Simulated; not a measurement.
# Ce2Zn3Mg2, r2SCAN: a self-consistent calculation at fixed positions

Program: an electronic-structure code (development build), plane waves with its own PAW datasets. The cell is a crystal's, with a point defect. It was generated, and needn't be a real material.

## Input

Lengths are in Å, energies in eV and positions fractional. Keys for the starting density, mixing and convergence are left out.

```yaml
crystal:
  lattice:
    - [-3.403571, 6.891045, 3.481144]
    - [3.394634, 0.02174, 3.428727]
    - [3.423306, 3.458856, -0.006932]
  atoms:
    - { symbol: Ce, position: [0.996143, 0.998939, 0.996328] }
    - { symbol: Ce, position: [0.489576, 0.513891, 0.003655] }
    - { symbol: Zn, position: [0.114252, 0.347388, 0.283258] }
    - { symbol: Zn, position: [0.627006, 0.875972, 0.246756] }
    - { symbol: Zn, position: [0.374862, 0.123785, 0.752791] }
    - { symbol: Mg, position: [0.246791, 0.766823, 0.473783] }
    - { symbol: Mg, position: [0.754437, 0.244049, 0.509133] }
kpoints:
  mp_grid: { grid: [3, 4, 5], shift: [0.5, 0.0, 0.5] }
magnetization:
  spin_polarized: false
scf:
  occupations: { method: fermi_dirac }
  lower_state_search: standard
hamiltonian:
  pseudopotentials: { kind: paw }
  xc: r2scan
basis:
  ecutwfc: 500
```

## Result

- Free energy: -27010.3352 eV per cell, -3858.6193 eV per atom (its zero depends on the PAW datasets)
- Energy extrapolated to zero smearing: -27010.1413 eV per cell
- Valence electrons: 80
- k-points at the start of the run: 31
- Spin: not polarised

Electrons near each atom are the smooth valence density's integral over a sphere (radii in Å: Ce 1.40, Zn 1.40, Mg 1.40). The spheres may overlap, only waves up to 11 Å⁻¹ are summed, and the values aren't ionic charges.

| Atom | Electrons |
|---|---|
| Ce 1 | 9.28 |
| Ce 2 | 9.34 |
| Zn 3 | 11.36 |
| Zn 4 | 11.32 |
| Zn 5 | 11.30 |
| Mg 6 | 8.93 |
| Mg 7 | 8.88 |

Long-wave Fourier components of the smooth valence density, as its integral over the cell times exp(-iG·r), in electrons:

| h k l | d, Å | Re | Im |
|---|---|---|---|
| 1 0 0 | 7.953 | -6.91 | -7.78 |
| 1 0 1 | 4.158 | 3.65 | -6.02 |
| 0 1 0 | 4.131 | 9.51 | -7.37 |
| 0 1 1 | 4.121 | 8.01 | 8.18 |
| 0 0 1 | 3.980 | -4.19 | -10.3 |
| 2 0 0 | 3.976 | -1.66 | -8.28 |
| 1 1 1 | 3.969 | -3.06 | 9.47 |
| 1 -1 0 | 3.936 | -1.72 | 10.2 |
| 2 0 1 | 3.447 | -1.42 | 2.55 |
| 1 1 0 | 3.445 | -0.94 | -2.61 |
| 1 -1 -1 | 3.411 | -1.31 | -0.20 |
| 2 1 1 | 3.168 | -8.09 | 7.09 |
| 1 0 -1 | 3.162 | -7.12 | 7.15 |
| 2 -1 0 | 3.129 | -7.56 | 5.12 |

This state isn't known to be the ground state.
